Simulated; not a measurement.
# Ti8O23Ca8, LDA: a self-consistent calculation at fixed positions

Program: an electronic-structure code (development build), plane waves with its own PAW datasets. The cell is a crystal's, with a point defect. It was generated, and needn't be a real material.

## Input

Lengths are in Å, energies in eV and positions fractional. Keys for the starting density, mixing and convergence are left out.

```yaml
crystal:
  lattice:
    - [7.73964615, 0.0, 0.0]
    - [0.0, 7.73964615, 0.0]
    - [0.0, 0.0, 7.73964615]
  atoms:
    - { symbol: Ti, position: [0.0, 0.0, 0.0] }
    - { symbol: Ti, position: [0.0, 0.0, 0.5] }
    - { symbol: Ti, position: [0.0, 0.5, 0.0] }
    - { symbol: Ti, position: [0.0, 0.5, 0.5] }
    - { symbol: Ti, position: [0.5, 0.0, 0.0] }
    - { symbol: Ti, position: [0.5, 0.0, 0.5] }
    - { symbol: Ti, position: [0.5, 0.5, 0.007232921], spin: 1.0 }
    - { symbol: Ti, position: [0.5, 0.5, 0.492767079], spin: 1.0 }
    - { symbol: O, position: [0.25, 0.0, 0.0] }
    - { symbol: O, position: [0.25, 0.0, 0.5] }
    - { symbol: O, position: [0.25, 0.5, 0.0] }
    - { symbol: O, position: [0.25, 0.5, 0.5] }
    - { symbol: O, position: [0.75, 0.0, 0.0] }
    - { symbol: O, position: [0.75, 0.0, 0.5] }
    - { symbol: O, position: [0.75, 0.5, 0.0] }
    - { symbol: O, position: [0.75, 0.5, 0.5] }
    - { symbol: O, position: [0.0, 0.25, 0.0] }
    - { symbol: O, position: [0.0, 0.25, 0.5] }
    - { symbol: O, position: [0.0, 0.75, 0.0] }
    - { symbol: O, position: [0.0, 0.75, 0.5] }
    - { symbol: O, position: [0.5, 0.25, 0.0] }
    - { symbol: O, position: [0.5, 0.25, 0.5] }
    - { symbol: O, position: [0.5, 0.75, 0.0] }
    - { symbol: O, position: [0.5, 0.75, 0.5] }
    - { symbol: O, position: [0.0, 0.0, 0.25] }
    - { symbol: O, position: [0.0, 0.0, 0.75] }
    - { symbol: O, position: [0.0, 0.5, 0.25] }
    - { symbol: O, position: [0.0, 0.5, 0.75] }
    - { symbol: O, position: [0.5, 0.0, 0.25] }
    - { symbol: O, position: [0.5, 0.0, 0.75] }
    - { symbol: O, position: [0.5, 0.5, 0.25] }
    - { symbol: Ca, position: [0.25, 0.25, 0.25] }
    - { symbol: Ca, position: [0.25, 0.25, 0.75] }
    - { symbol: Ca, position: [0.25, 0.75, 0.25] }
    - { symbol: Ca, position: [0.25, 0.75, 0.75] }
    - { symbol: Ca, position: [0.75, 0.25, 0.25] }
    - { symbol: Ca, position: [0.75, 0.25, 0.75] }
    - { symbol: Ca, position: [0.75, 0.75, 0.25] }
    - { symbol: Ca, position: [0.75, 0.75, 0.75] }
kpoints:
  mp_grid: { grid: [3, 3, 3], shift: [0.0, 0.0, 0.0] }
magnetization:
  spin_polarized: true
scf:
  occupations: { method: gaussian, width: 0.0128 }
hamiltonian:
  pseudopotentials: { kind: paw }
  xc: lda
basis:
  ecutwfc: 420
```

## Result

- Free energy: -46619.2778 eV per cell, -1195.3661 eV per atom (its zero depends on the PAW datasets)
- Energy extrapolated to zero smearing: -46619.2778 eV per cell
- Valence electrons: 314
- k-points at the start of the run: 6
- Spin: collinear

Electrons near each atom are the smooth valence density's integral over a sphere (radii in Å: Ti 1.40, O 0.95, Ca 1.40). The spheres may overlap, only waves up to 11 Å⁻¹ are summed, and the values aren't ionic charges. The spin moments are the program's own, from other spheres that don't overlap.

| Atom | Electrons | Spin moment, μB |
|---|---|---|
| Ti 1 | 12.27 | -0.01 |
| Ti 2 | 12.27 | -0.01 |
| Ti 3 | 12.28 | 0.01 |
| Ti 4 | 12.28 | 0.01 |
| Ti 5 | 12.28 | 0.01 |
| Ti 6 | 12.28 | 0.01 |
| Ti 7 | 12.08 | 0.05 |
| Ti 8 | 12.08 | 0.05 |
| O 9 | 5.71 | 0.00 |
| O 10 | 5.71 | 0.00 |
| O 11 | 5.70 | 0.01 |
| O 12 | 5.70 | 0.01 |
| O 13 | 5.71 | 0.00 |
| O 14 | 5.71 | 0.00 |
| O 15 | 5.70 | 0.01 |
| O 16 | 5.70 | 0.01 |
| O 17 | 5.71 | 0.00 |
| O 18 | 5.71 | 0.00 |
| O 19 | 5.71 | 0.00 |
| O 20 | 5.71 | 0.00 |
| O 21 | 5.70 | 0.01 |
| O 22 | 5.70 | 0.01 |
| O 23 | 5.70 | 0.01 |
| O 24 | 5.70 | 0.01 |
| O 25 | 5.70 | 0.00 |
| O 26 | 5.70 | 0.00 |
| O 27 | 5.70 | 0.00 |
| O 28 | 5.70 | 0.00 |
| O 29 | 5.70 | 0.00 |
| O 30 | 5.70 | 0.00 |
| O 31 | 5.73 | 0.03 |
| Ca 32 | 8.36 | 0.00 |
| Ca 33 | 8.37 | 0.01 |
| Ca 34 | 8.36 | 0.00 |
| Ca 35 | 8.37 | 0.01 |
| Ca 36 | 8.36 | 0.00 |
| Ca 37 | 8.37 | 0.01 |
| Ca 38 | 8.36 | 0.00 |
| Ca 39 | 8.37 | 0.01 |

Long-wave Fourier components of the smooth valence density, as its integral over the cell times exp(-iG·r), in electrons:

| h k l | d, Å | Re | Im |
|---|---|---|---|
| 0 0 1 | 7.740 | 0.00 | -6.73 |
| 0 1 0 | 7.740 | 5.85 | 0.00 |
| 1 0 0 | 7.740 | 5.85 | 0.00 |
| 0 1 1 | 5.473 | 0.00 | 6.43 |
| 0 1 -1 | 5.473 | 0.00 | -6.43 |
| 1 0 1 | 5.473 | 0.00 | 6.43 |
| 1 0 -1 | 5.473 | 0.00 | -6.43 |
| 1 1 0 | 5.473 | -5.57 | 0.00 |
| 1 -1 0 | 5.473 | -5.57 | 0.00 |
| 1 1 1 | 4.468 | 0.00 | -6.12 |
| 1 1 -1 | 4.468 | 0.00 | 6.12 |
| 1 -1 1 | 4.468 | 0.00 | -6.12 |
| 1 -1 -1 | 4.468 | 0.00 | 6.12 |
| 0 0 2 | 3.870 | 60.3 | 0.00 |

This state isn't known to be the ground state.
